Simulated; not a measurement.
# Ag5Sc, r2SCAN: a self-consistent calculation at fixed positions

Program: an electronic-structure code (development build), plane waves with its own PAW datasets. The cell is a known structure type with other elements put in, then strained and with its atoms displaced. It was generated, and needn't be a real material.

## Input

Lengths are in Å, energies in eV and positions fractional. Keys for the starting density, mixing and convergence are left out.

```yaml
crystal:
  lattice:
    - [2.713366, 4.662383, 0.049965]
    - [-2.703495, 4.656684, 0.046059]
    - [0.003117, 0.04424, 4.217133]
  atoms:
    - { symbol: Ag, position: [0.334075, 0.338416, 0.016272] }
    - { symbol: Ag, position: [0.661355, 0.683451, 0.022731] }
    - { symbol: Ag, position: [0.522626, 0.508409, 0.526174] }
    - { symbol: Ag, position: [0.478658, 0.985579, 0.412388] }
    - { symbol: Ag, position: [0.021857, 0.48841, 0.521848] }
    - { symbol: Sc, position: [0.05852, 0.961279, 0.982015] }
kpoints:
  mp_grid: { grid: [4, 4, 4], shift: [0.0, 0.0, 0.0] }
magnetization:
  spin_polarized: false
scf:
  occupations: { method: tetrahedron }
  lower_state_search: "off"
hamiltonian:
  pseudopotentials: { kind: paw }
  xc: r2scan
basis:
  ecutwfc: 500
```

## Result

- Free energy: -40157.1657 eV per cell, -6692.8609 eV per atom (its zero depends on the PAW datasets)
- Valence electrons: 106
- k-points at the start of the run: 36
- Spin: not polarised

Electrons near each atom are the smooth valence density's integral over a sphere (radii in Å: Ag 1.40, Sc 1.40). The spheres may overlap, only waves up to 11 Å⁻¹ are summed, and the values aren't ionic charges.

| Atom | Electrons |
|---|---|
| Ag 1 | 18.48 |
| Ag 2 | 18.65 |
| Ag 3 | 18.43 |
| Ag 4 | 18.74 |
| Ag 5 | 18.39 |
| Sc 6 | 9.28 |

Long-wave Fourier components of the smooth valence density, as its integral over the cell times exp(-iG·r), in electrons:

| h k l | d, Å | Re | Im |
|---|---|---|---|
| 1 0 0 | 4.687 | -24.4 | -5.34 |
| 0 1 0 | 4.679 | -22.7 | 4.17 |
| 1 1 0 | 4.659 | -23.8 | -5.75 |
| 0 0 1 | 4.216 | -5.03 | -6.25 |
| 1 1 1 | 3.159 | 2.67 | 13.6 |
| 1 0 1 | 3.153 | 3.29 | 7.65 |
| 0 1 1 | 3.147 | 9.88 | -7.02 |
| 0 1 -1 | 3.118 | 7.76 | 10.1 |
| 1 0 -1 | 3.117 | 3.83 | -9.84 |
| 1 1 -1 | 3.094 | 5.59 | -5.18 |
| 1 -1 0 | 2.708 | 16.3 | -0.44 |
| 2 1 0 | 2.697 | 16.6 | 6.63 |
| 1 2 0 | 2.692 | 17.8 | -2.83 |
| 2 0 0 | 2.344 | 23.4 | -6.51 |

This state isn't known to be the ground state.
